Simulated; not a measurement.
# Ni3O7SmBa2, r2SCAN: a self-consistent calculation at fixed positions

Program: an electronic-structure code (development build), plane waves with its own PAW datasets. The cell is a known structure type with other elements put in, then strained and with its atoms displaced. It was generated, and needn't be a real material.

## Input

Lengths are in Å, energies in eV and positions fractional. Keys for the starting density, mixing and convergence are left out.

```yaml
crystal:
  lattice:
    - [3.675186, -0.124803, 0.048343]
    - [-0.126619, 3.821926, -0.083844]
    - [0.147339, -0.251876, 11.273697]
  atoms:
    - { symbol: Ni, position: [0.045187, 0.994866, 0.997936] }
    - { symbol: O, position: [0.003935, 0.526087, 0.001227] }
    - { symbol: Sm, position: [0.506134, 0.535277, 0.509957] }
    - { symbol: O, position: [0.492682, 0.99672, 0.372057] }
    - { symbol: O, position: [0.500034, 0.019907, 0.639479] }
    - { symbol: O, position: [0.032141, 0.499166, 0.356827] }
    - { symbol: O, position: [0.061741, 0.471858, 0.630423] }
    - { symbol: Ni, position: [0.978742, 0.001393, 0.349186] }
    - { symbol: Ni, position: [0.008013, 0.000525, 0.622071] }
    - { symbol: O, position: [0.023117, 0.944534, 0.134516] }
    - { symbol: O, position: [0.003941, 0.996041, 0.838719] }
    - { symbol: Ba, position: [0.492423, 0.547762, 0.187732] }
    - { symbol: Ba, position: [0.534988, 0.491744, 0.837844] }
kpoints:
  mp_grid: { grid: [5, 5, 2], shift: [0.5, 0.0, 0.5] }
magnetization:
  spin_polarized: false
scf:
  occupations: { method: fermi_dirac }
  lower_state_search: standard
hamiltonian:
  pseudopotentials: { kind: paw }
  xc: r2scan
basis:
  ecutwfc: 500
```

## Result

- Free energy: -41703.5122 eV per cell, -3207.9625 eV per atom (its zero depends on the PAW datasets)
- Energy extrapolated to zero smearing: -41703.2763 eV per cell
- Valence electrons: 132
- k-points at the start of the run: 25
- Spin: not polarised

Electrons near each atom are the smooth valence density's integral over a sphere (radii in Å: Ni 1.38, O 0.95, Sm 1.40, Ba 1.40). The spheres may overlap, only waves up to 11 Å⁻¹ are summed, and the values aren't ionic charges.

| Atom | Electrons |
|---|---|
| Ni 1 | 19.58 |
| O 2 | 5.75 |
| Sm 3 | 13.89 |
| O 4 | 5.78 |
| O 5 | 5.78 |
| O 6 | 5.74 |
| O 7 | 5.79 |
| Ni 8 | 18.46 |
| Ni 9 | 18.61 |
| O 10 | 5.91 |
| O 11 | 5.71 |
| Ba 12 | 7.54 |
| Ba 13 | 7.52 |

Long-wave Fourier components of the smooth valence density, as its integral over the cell times exp(-iG·r), in electrons:

| h k l | d, Å | Re | Im |
|---|---|---|---|
| 0 0 1 | 11.263 | -14.7 | -1.01 |
| 0 0 2 | 5.631 | 15.9 | -1.27 |
| 0 1 0 | 3.813 | 29.3 | 5.10 |
| 0 0 3 | 3.754 | 31.3 | 9.13 |
| 1 0 0 | 3.668 | 38.1 | -5.77 |
| 0 1 -1 | 3.659 | -1.79 | 2.34 |
| 0 1 1 | 3.565 | 5.38 | 1.01 |
| 1 0 1 | 3.513 | 13.3 | -5.05 |
| 1 0 -1 | 3.463 | 11.0 | -1.37 |
| 0 1 -2 | 3.222 | -2.73 | 2.50 |
| 1 0 2 | 3.108 | 2.11 | -4.30 |
| 0 1 2 | 3.096 | -0.14 | 2.43 |
| 1 0 -2 | 3.040 | 10.6 | -3.62 |
| 0 0 4 | 2.816 | -23.3 | -12.3 |

This state isn't known to be the ground state.
